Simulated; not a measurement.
# Ge2Sc2Se2, a composed functional: a self-consistent calculation at fixed positions

Program: an electronic-structure code (development build), plane waves with its own PAW datasets. The cell is a known structure type with other elements put in, then strained and with its atoms displaced. It was generated, and needn't be a real material.

## Input

Lengths are in Å, energies in eV and positions fractional. Keys for the starting density, mixing and convergence are left out.

```yaml
crystal:
  lattice:
    - [-0.033787, 3.816178, -0.054671]
    - [3.848923, -0.033787, 0.005285]
    - [1.896076, 2.010075, -8.396551]
  atoms:
    - { symbol: Ge, position: [0.51154, 0.013647, 0.014843] }
    - { symbol: Ge, position: [0.974284, 0.50378, 0.995641] }
    - { symbol: Sc, position: [0.138565, 0.111172, 0.726625] }
    - { symbol: Sc, position: [0.821448, 0.850893, 0.287392] }
    - { symbol: Se, position: [0.303525, 0.318785, 0.373277] }
    - { symbol: Se, position: [0.696932, 0.71508, 0.613862] }
kpoints:
  mp_grid: { grid: [5, 5, 2], shift: [0.5, 0.5, 0.5] }
magnetization:
  spin_polarized: false
scf:
  occupations: { method: fermi_dirac }
  lower_state_search: "off"
hamiltonian:
  pseudopotentials: { kind: paw }
  xc: { exchange: slater, correlation: vwn5 }
basis:
  ecutwfc: 420
```

## Result

- Free energy: -23384.1237 eV per cell, -3897.3539 eV per atom (its zero depends on the PAW datasets)
- Energy extrapolated to zero smearing: -23384.0776 eV per cell
- Valence electrons: 82
- k-points at the start of the run: 25
- Spin: not polarised

Electrons near each atom are the smooth valence density's integral over a sphere (radii in Å: Ge 1.40, Sc 1.40, Se 1.40). The spheres may overlap, only waves up to 11 Å⁻¹ are summed, and the values aren't ionic charges.

| Atom | Electrons |
|---|---|
| Ge 1 | 12.94 |
| Ge 2 | 12.94 |
| Sc 3 | 9.46 |
| Sc 4 | 9.52 |
| Se 5 | 15.07 |
| Se 6 | 15.09 |

Long-wave Fourier components of the smooth valence density, as its integral over the cell times exp(-iG·r), in electrons:

| h k l | d, Å | Re | Im |
|---|---|---|---|
| 0 0 1 | 8.369 | 0.54 | -1.59 |
| 0 0 2 | 4.185 | 9.26 | -0.06 |
| 0 1 0 | 3.753 | 2.18 | 1.42 |
| 0 1 1 | 3.749 | -1.79 | -0.64 |
| 1 0 1 | 3.742 | 0.53 | 4.32 |
| 1 0 0 | 3.696 | -0.29 | 3.56 |
| 1 0 2 | 3.192 | 10.2 | 5.97 |
| 0 1 -1 | 3.171 | 8.84 | -4.15 |
| 0 1 2 | 3.164 | 8.71 | -3.95 |
| 1 0 -1 | 3.108 | 7.92 | -1.75 |
| 0 0 3 | 2.790 | 37.5 | -1.00 |
| 1 -1 0 | 2.733 | 13.6 | 0.43 |
| 1 1 1 | 2.686 | 13.5 | 1.71 |
| 1 -1 1 | 2.615 | -32.1 | -3.27 |

This state isn't known to be the ground state.
